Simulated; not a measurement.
# Ni2Yb2In4, r2SCAN: a self-consistent calculation at fixed positions

Program: an electronic-structure code (development build), plane waves with its own PAW datasets. The cell matches entry 1537001 of the Crystallography Open Database, at 1.046 times its volume per atom.

## Input

Lengths are in Å, energies in eV and positions fractional. Keys for the starting density, mixing and convergence are left out.

```yaml
crystal:
  lattice:
    - [2.18597259, 5.24324815, 0.0]
    - [2.18597259, -5.24324815, 0.0]
    - [0.0, 0.0, -7.6958498]
  atoms:
    - { symbol: Ni, position: [0.78122, 0.21878, 0.75], spin: 2.0 }
    - { symbol: Ni, position: [0.21878, 0.78122, 0.25], spin: -2.0 }
    - { symbol: Yb, position: [0.06221, 0.93779, 0.75], spin: 1.0 }
    - { symbol: Yb, position: [0.93779, 0.06221, 0.25], spin: -1.0 }
    - { symbol: In, position: [0.35197, 0.64803, 0.94763], spin: 0.0 }
    - { symbol: In, position: [0.64803, 0.35197, 0.44763], spin: 0.0 }
    - { symbol: In, position: [0.64803, 0.35197, 0.05237], spin: 0.0 }
    - { symbol: In, position: [0.35197, 0.64803, 0.55237], spin: 0.0 }
kpoints:
  mp_grid: { grid: [5, 5, 3], shift: [0.0, 0.0, 0.0] }
magnetization:
  spin_polarized: true
scf:
  occupations: { method: fermi_dirac }
hamiltonian:
  pseudopotentials: { kind: paw }
  xc: r2scan
basis:
  ecutwfc: 500
```

## Result

- Free energy: -61753.3067 eV per cell, -7719.1633 eV per atom (its zero depends on the PAW datasets)
- Energy extrapolated to zero smearing: -61753.1592 eV per cell
- Valence electrons: 136
- k-points at the start of the run: 18
- Spin: collinear, with every site's spin moment under 0.01 μB

Electrons near each atom are the smooth valence density's integral over a sphere (radii in Å: Ni 1.38, Yb 1.40, In 1.40). The spheres may overlap, only waves up to 11 Å⁻¹ are summed, and the values aren't ionic charges.

| Atom | Electrons |
|---|---|
| Ni 1 | 17.55 |
| Ni 2 | 17.55 |
| Yb 3 | 21.97 |
| Yb 4 | 21.97 |
| In 5 | 11.53 |
| In 6 | 11.53 |
| In 7 | 11.53 |
| In 8 | 11.53 |

Long-wave Fourier components of the smooth valence density, as its integral over the cell times exp(-iG·r), in electrons:

| h k l | d, Å | Re | Im |
|---|---|---|---|
| 1 -1 0 | 5.243 | -13.0 | 0.00 |
| 1 -1 1 | 4.333 | 3.37 | 0.00 |
| 1 -1 -1 | 4.333 | -3.37 | 0.00 |
| 0 1 0 | 4.035 | 18.6 | 0.00 |
| 1 0 0 | 4.035 | 18.6 | 0.00 |
| 0 0 2 | 3.848 | -38.6 | 0.00 |
| 0 1 1 | 3.574 | 6.25 | 0.00 |
| 0 1 -1 | 3.574 | -6.25 | 0.00 |
| 1 0 1 | 3.574 | -6.25 | 0.00 |
| 1 0 -1 | 3.574 | 6.25 | 0.00 |
| 1 -1 2 | 3.102 | -5.11 | 0.00 |
| 1 -1 -2 | 3.102 | -5.11 | 0.00 |
| 0 1 2 | 2.785 | -47.5 | 0.00 |
| 0 1 -2 | 2.785 | -47.5 | 0.00 |

This state isn't known to be the ground state.
